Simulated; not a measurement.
# Mg11F24, r2SCAN: a self-consistent calculation at fixed positions

Program: an electronic-structure code (development build), plane waves with its own PAW datasets. The cell is a crystal's, with a point defect. It was generated, and needn't be a real material.

## Input

Lengths are in Å, energies in eV and positions fractional. Keys for the starting density, mixing and convergence are left out.

```yaml
crystal:
  lattice:
    - [4.59508795, 4.59508795, 0.0]
    - [-4.59508795, 4.59508795, 0.0]
    - [0.0, 0.0, 9.09827414]
  atoms:
    - { symbol: Mg, position: [0.0, 0.0, 0.333333333] }
    - { symbol: Mg, position: [0.0, 0.0, 0.666666667] }
    - { symbol: Mg, position: [0.5, 0.5, 0.0] }
    - { symbol: Mg, position: [0.5, 0.5, 0.333333333] }
    - { symbol: Mg, position: [0.5, 0.5, 0.666666667] }
    - { symbol: Mg, position: [0.5, 0.0, 0.166666667] }
    - { symbol: Mg, position: [0.5, 0.0, 0.5] }
    - { symbol: Mg, position: [0.5, 0.0, 0.833333333] }
    - { symbol: Mg, position: [0.0, 0.5, 0.166666667] }
    - { symbol: Mg, position: [0.0, 0.5, 0.5] }
    - { symbol: Mg, position: [0.0, 0.5, 0.833333333] }
    - { symbol: F, position: [0.321856813, 0.0, 0.0], spin: 0.1667 }
    - { symbol: F, position: [0.304, 0.0, 0.333333333] }
    - { symbol: F, position: [0.304, 0.0, 0.666666667] }
    - { symbol: F, position: [0.804, 0.5, 0.0] }
    - { symbol: F, position: [0.804, 0.5, 0.333333333] }
    - { symbol: F, position: [0.804, 0.5, 0.666666667] }
    - { symbol: F, position: [0.678143187, 0.0, 0.0], spin: 0.1667 }
    - { symbol: F, position: [0.696, 0.0, 0.333333333] }
    - { symbol: F, position: [0.696, 0.0, 0.666666667] }
    - { symbol: F, position: [0.196, 0.5, 0.0] }
    - { symbol: F, position: [0.196, 0.5, 0.333333333] }
    - { symbol: F, position: [0.196, 0.5, 0.666666667] }
    - { symbol: F, position: [0.5, 0.696, 0.166666667] }
    - { symbol: F, position: [0.5, 0.696, 0.5] }
    - { symbol: F, position: [0.5, 0.696, 0.833333333] }
    - { symbol: F, position: [0.0, 0.207485018, 0.176432838], spin: 0.1667 }
    - { symbol: F, position: [0.0, 0.196, 0.5] }
    - { symbol: F, position: [0.0, 0.207485018, 0.823567162], spin: 0.1667 }
    - { symbol: F, position: [0.5, 0.304, 0.166666667] }
    - { symbol: F, position: [0.5, 0.304, 0.5] }
    - { symbol: F, position: [0.5, 0.304, 0.833333333] }
    - { symbol: F, position: [0.0, 0.792514982, 0.176432838], spin: 0.1667 }
    - { symbol: F, position: [0.0, 0.804, 0.5] }
    - { symbol: F, position: [0.0, 0.792514982, 0.823567162], spin: 0.1667 }
kpoints:
  mp_grid: { grid: [3, 3, 2], shift: [0.0, 0.0, 0.0] }
magnetization:
  spin_polarized: true
scf:
  occupations: { method: gaussian, width: 0.0107 }
hamiltonian:
  pseudopotentials: { kind: paw }
  xc: r2scan
basis:
  ecutwfc: 500
total_charge: -1
```

## Result

- Free energy: -40677.0179 eV per cell, -1162.2005 eV per atom (its zero depends on the PAW datasets)
- Energy extrapolated to zero smearing: -40677.0175 eV per cell
- Valence electrons: 279
- k-points at the start of the run: 8
- Spin: collinear

Electrons near each atom are the smooth valence density's integral over a sphere (radii in Å: Mg 1.40, F 0.96). The spheres may overlap, only waves up to 11 Å⁻¹ are summed, and the values aren't ionic charges. The spin moments are the program's own, from other spheres that don't overlap.

| Atom | Electrons | Spin moment, μB |
|---|---|---|
| Mg 1 | 10.01 | 0.00 |
| Mg 2 | 10.01 | 0.00 |
| Mg 3 | 9.97 | 0.00 |
| Mg 4 | 9.97 | 0.00 |
| Mg 5 | 9.97 | 0.00 |
| Mg 6 | 10.17 | 0.00 |
| Mg 7 | 9.98 | 0.00 |
| Mg 8 | 10.17 | 0.00 |
| Mg 9 | 10.20 | 0.00 |
| Mg 10 | 9.97 | 0.00 |
| Mg 11 | 10.20 | 0.00 |
| F 12 | 6.68 | 0.27 |
| F 13 | 6.82 | 0.00 |
| F 14 | 6.82 | 0.00 |
| F 15 | 6.82 | 0.01 |
| F 16 | 6.82 | 0.01 |
| F 17 | 6.82 | 0.01 |
| F 18 | 6.68 | 0.27 |
| F 19 | 6.82 | 0.00 |
| F 20 | 6.82 | 0.00 |
| F 21 | 6.82 | 0.01 |
| F 22 | 6.82 | 0.01 |
| F 23 | 6.82 | 0.01 |
| F 24 | 6.82 | 0.00 |
| F 25 | 6.82 | 0.00 |
| F 26 | 6.82 | 0.00 |
| F 27 | 6.75 | 0.10 |
| F 28 | 6.82 | 0.00 |
| F 29 | 6.75 | 0.10 |
| F 30 | 6.82 | 0.00 |
| F 31 | 6.82 | 0.00 |
| F 32 | 6.82 | 0.00 |
| F 33 | 6.75 | 0.10 |
| F 34 | 6.82 | 0.00 |
| F 35 | 6.75 | 0.10 |

Long-wave Fourier components of the smooth valence density, as its integral over the cell times exp(-iG·r), in electrons:

| h k l | d, Å | Re | Im |
|---|---|---|---|
| 0 0 1 | 9.098 | -10.7 | 0.00 |
| 0 1 0 | 6.498 | -10.7 | 0.00 |
| 1 0 0 | 6.498 | -9.94 | 0.00 |
| 0 1 1 | 5.288 | -9.79 | 0.00 |
| 0 1 -1 | 5.288 | -9.79 | 0.00 |
| 1 0 1 | 5.288 | -11.1 | 0.00 |
| 1 0 -1 | 5.288 | -11.1 | 0.00 |
| 1 1 0 | 4.595 | -11.2 | 0.00 |
| 1 -1 0 | 4.595 | -11.2 | 0.00 |
| 0 0 2 | 4.549 | -10.9 | 0.00 |
| 1 1 1 | 4.102 | -10.3 | 0.00 |
| 1 1 -1 | 4.102 | -10.3 | 0.00 |
| 1 -1 1 | 4.102 | -10.3 | 0.00 |
| 1 -1 -1 | 4.102 | -10.3 | 0.00 |

This state isn't known to be the ground state.
